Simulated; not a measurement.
# Te4Pr2Se2, PBE: a self-consistent calculation at fixed positions

Program: an electronic-structure code (development build), plane waves with its own PAW datasets. The cell is strained, with displaced atoms. It was generated, and needn't be a real material.

## Input

Lengths are in Å, energies in eV and positions fractional. Keys for the starting density, mixing and convergence are left out.

```yaml
crystal:
  lattice:
    - [4.136975, -0.038804, 0.002567]
    - [2.182595, -12.368592, -0.082443]
    - [-0.002567, -0.028466, -4.027431]
  atoms:
    - { symbol: Te, position: [0.632167, 0.828664, 0.767194] }
    - { symbol: Te, position: [0.417763, 0.12044, 0.242964] }
    - { symbol: Te, position: [0.911914, 0.144497, 0.771472] }
    - { symbol: Te, position: [0.105095, 0.845571, 0.26275] }
    - { symbol: Pr, position: [0.157464, 0.642765, 0.768706] }
    - { symbol: Pr, position: [0.787759, 0.35861, 0.240657] }
    - { symbol: Se, position: [0.249741, 0.402198, 0.728191] }
    - { symbol: Se, position: [0.693127, 0.595748, 0.255096] }
kpoints:
  mp_grid: { grid: [5, 2, 5], shift: [0.0, 0.5, 0.0] }
magnetization:
  spin_polarized: true
scf:
  occupations: { method: fermi_dirac }
hamiltonian:
  pseudopotentials: { kind: paw }
  xc: pbe
basis:
  ecutwfc: 420
```

## Result

- Free energy: -52734.8603 eV per cell, -6591.8575 eV per atom (its zero depends on the PAW datasets)
- Energy extrapolated to zero smearing: -52734.6732 eV per cell
- Valence electrons: 122
- k-points at the start of the run: 25
- Spin: collinear
- Total spin moment of the cell: about 4.2 μB

Electrons near each atom are the smooth valence density's integral over a sphere (radii in Å: Te 1.40, Pr 1.40, Se 1.40). The spheres may overlap, only waves up to 11 Å⁻¹ are summed, and the values aren't ionic charges. The spin moments are the program's own, from other spheres that don't overlap.

| Atom | Electrons | Spin moment, μB |
|---|---|---|
| Te 1 | 14.25 | 0.00 |
| Te 2 | 14.14 | -0.01 |
| Te 3 | 14.19 | -0.01 |
| Te 4 | 14.20 | 0.00 |
| Pr 5 | 10.55 | 2.00 |
| Pr 6 | 10.45 | 2.07 |
| Se 7 | 15.18 | -0.05 |
| Se 8 | 15.19 | -0.05 |

Long-wave Fourier components of the smooth valence density, as its integral over the cell times exp(-iG·r), in electrons:

| h k l | d, Å | Re | Im |
|---|---|---|---|
| 0 1 0 | 12.347 | -4.28 | 3.46 |
| 0 2 0 | 6.173 | -9.47 | -2.61 |
| 0 3 0 | 4.116 | -20.3 | -12.1 |
| 1 1 0 | 4.092 | -3.91 | -1.27 |
| 1 0 0 | 4.067 | 2.87 | 2.09 |
| 0 0 1 | 4.027 | 1.60 | -0.21 |
| 0 1 1 | 3.844 | 5.32 | -2.17 |
| 0 1 -1 | 3.813 | -0.86 | 1.98 |
| 1 2 0 | 3.724 | 4.59 | 0.38 |
| 1 -1 0 | 3.669 | 4.39 | 0.35 |
| 0 2 1 | 3.394 | -10.1 | -8.65 |
| 0 2 -1 | 3.352 | 7.01 | 2.27 |
| 1 3 0 | 3.201 | -15.7 | -0.52 |
| 1 -2 0 | 3.142 | -13.8 | -7.28 |

This state isn't known to be the ground state. An open f shell has many self-consistent states, and a run often ends in a higher one.
